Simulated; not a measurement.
# GeLiGa, r2SCAN: a self-consistent calculation at fixed positions

Program: an electronic-structure code (development build), plane waves with its own PAW datasets. The cell is a known structure type with other elements put in, then strained and with its atoms displaced. It was generated, and needn't be a real material.

## Input

Lengths are in Å, energies in eV and positions fractional. Keys for the starting density, mixing and convergence are left out.

```yaml
crystal:
  lattice:
    - [0.001824, 3.115688, 3.119167]
    - [3.113592, -0.007711, 3.128703]
    - [3.101236, 3.112868, 0.004644]
  atoms:
    - { symbol: Ge, position: [0.583263, 0.410683, 0.51805] }
    - { symbol: Li, position: [0.964419, 0.991859, 0.081662] }
    - { symbol: Ga, position: [0.213932, 0.197056, 0.296929] }
kpoints:
  mp_grid: { grid: [5, 5, 5], shift: [0.0, 0.5, 0.0] }
magnetization:
  spin_polarized: false
scf:
  occupations: { method: fermi_dirac, width: 0.1028 }
  lower_state_search: "off"
hamiltonian:
  pseudopotentials: { kind: paw }
  xc: r2scan
basis:
  ecutwfc: 500
```

## Result

- Free energy: -8298.3090 eV per cell, -2766.1030 eV per atom (its zero depends on the PAW datasets)
- Energy extrapolated to zero smearing: -8298.3011 eV per cell
- Valence electrons: 30
- k-points at the start of the run: 63
- Spin: not polarised

Electrons near each atom are the smooth valence density's integral over a sphere (radii in Å: Ge 1.40, Li 1.40, Ga 1.40). The spheres may overlap, only waves up to 11 Å⁻¹ are summed, and the values aren't ionic charges.

| Atom | Electrons |
|---|---|
| Ge 1 | 12.90 |
| Li 2 | 2.67 |
| Ga 3 | 12.07 |

Long-wave Fourier components of the smooth valence density, as the integral over the cell of the density times exp(-iG·r), in electrons:

| h k l | d, Å | Re | Im |
|---|---|---|---|
| 0 1 0 | 3.609 | -3.76 | -15.0 |
| 1 1 1 | 3.597 | -11.3 | 9.87 |
| 1 0 0 | 3.594 | -5.11 | -3.90 |
| 0 0 1 | 3.590 | -11.7 | -9.29 |
| 1 1 0 | 3.122 | 3.79 | -4.04 |
| 1 0 1 | 3.118 | 0.47 | -5.76 |
| 0 1 1 | 3.107 | 1.27 | 3.04 |
| 0 1 -1 | 2.208 | 13.5 | 10.1 |
| 1 2 1 | 2.207 | 14.6 | 7.57 |
| 1 -1 0 | 2.204 | 12.5 | -7.38 |
| 2 1 1 | 2.204 | 14.5 | -0.90 |
| 1 1 2 | 2.197 | 16.2 | -2.74 |
| 1 0 -1 | 2.197 | 14.7 | 1.65 |
| 1 2 0 | 1.885 | -9.49 | 0.66 |

This state isn't known to be the ground state.
